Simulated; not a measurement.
# Bi2Pt4, PBE: a self-consistent calculation at fixed positions

Program: an electronic-structure code (development build), plane waves with its own PAW datasets. The cell is a known structure type with other elements put in, then strained and with its atoms displaced. It was generated, and needn't be a real material.

## Input

Lengths are in Å, energies in eV and positions fractional. Keys for the starting density, mixing and convergence are left out.

```yaml
crystal:
  lattice:
    - [-2.404144, 3.585167, 4.149695]
    - [4.755369, 0.021648, -0.049261]
    - [2.437487, 3.632251, -4.172069]
  atoms:
    - { symbol: Bi, position: [0.793853, 0.504278, 0.696395] }
    - { symbol: Bi, position: [0.210783, 0.48071, 0.283295] }
    - { symbol: Pt, position: [0.239675, 0.142435, 0.893672] }
    - { symbol: Pt, position: [0.658826, 0.184033, 0.27043] }
    - { symbol: Pt, position: [0.792405, 0.802642, 0.153346] }
    - { symbol: Pt, position: [0.336804, 0.860642, 0.693282] }
kpoints:
  mp_grid: { grid: [4, 5, 4], shift: [0.0, 0.5, 0.0] }
magnetization:
  spin_polarized: false
scf:
  occupations: { method: gaussian, width: 0.1524 }
  lower_state_search: "off"
hamiltonian:
  pseudopotentials: { kind: paw }
  xc: pbe
basis:
  ecutwfc: 420
```

## Result

- Free energy: -74883.4401 eV per cell, -12480.5733 eV per atom (its zero depends on the PAW datasets)
- Energy extrapolated to zero smearing: -74883.4052 eV per cell
- Valence electrons: 102
- k-points at the start of the run: 42
- Spin: not polarised

Electrons near each atom are the smooth valence density's integral over a sphere (radii in Å: Bi 1.40, Pt 1.40). The spheres may overlap, only waves up to 11 Å⁻¹ are summed, and the values aren't ionic charges.

| Atom | Electrons |
|---|---|
| Bi 1 | 12.59 |
| Bi 2 | 12.60 |
| Pt 3 | 16.85 |
| Pt 4 | 16.86 |
| Pt 5 | 16.84 |
| Pt 6 | 16.84 |

Long-wave Fourier components of the smooth valence density, as its integral over the cell times exp(-iG·r), in electrons:

| h k l | d, Å | Re | Im |
|---|---|---|---|
| 0 0 1 | 5.454 | 7.01 | -4.33 |
| 1 0 0 | 5.422 | -5.03 | -0.82 |
| 1 -1 -1 | 4.159 | -0.66 | 1.20 |
| 1 0 -1 | 4.136 | -17.8 | -0.24 |
| 0 1 0 | 4.085 | 6.76 | -0.69 |
| 0 1 1 | 3.987 | 4.38 | 1.79 |
| 1 -1 0 | 3.954 | -5.80 | -10.7 |
| 1 0 1 | 3.608 | 25.3 | -3.04 |
| 1 -1 -2 | 2.901 | 20.2 | -3.48 |
| 2 -1 -1 | 2.878 | -12.2 | 6.09 |
| 1 1 0 | 2.841 | -11.9 | -2.47 |
| 0 1 -1 | 2.838 | 12.8 | -5.68 |
| 0 1 2 | 2.741 | 27.6 | 0.00 |
| 0 0 2 | 2.727 | -30.0 | -5.06 |

This state isn't known to be the ground state.
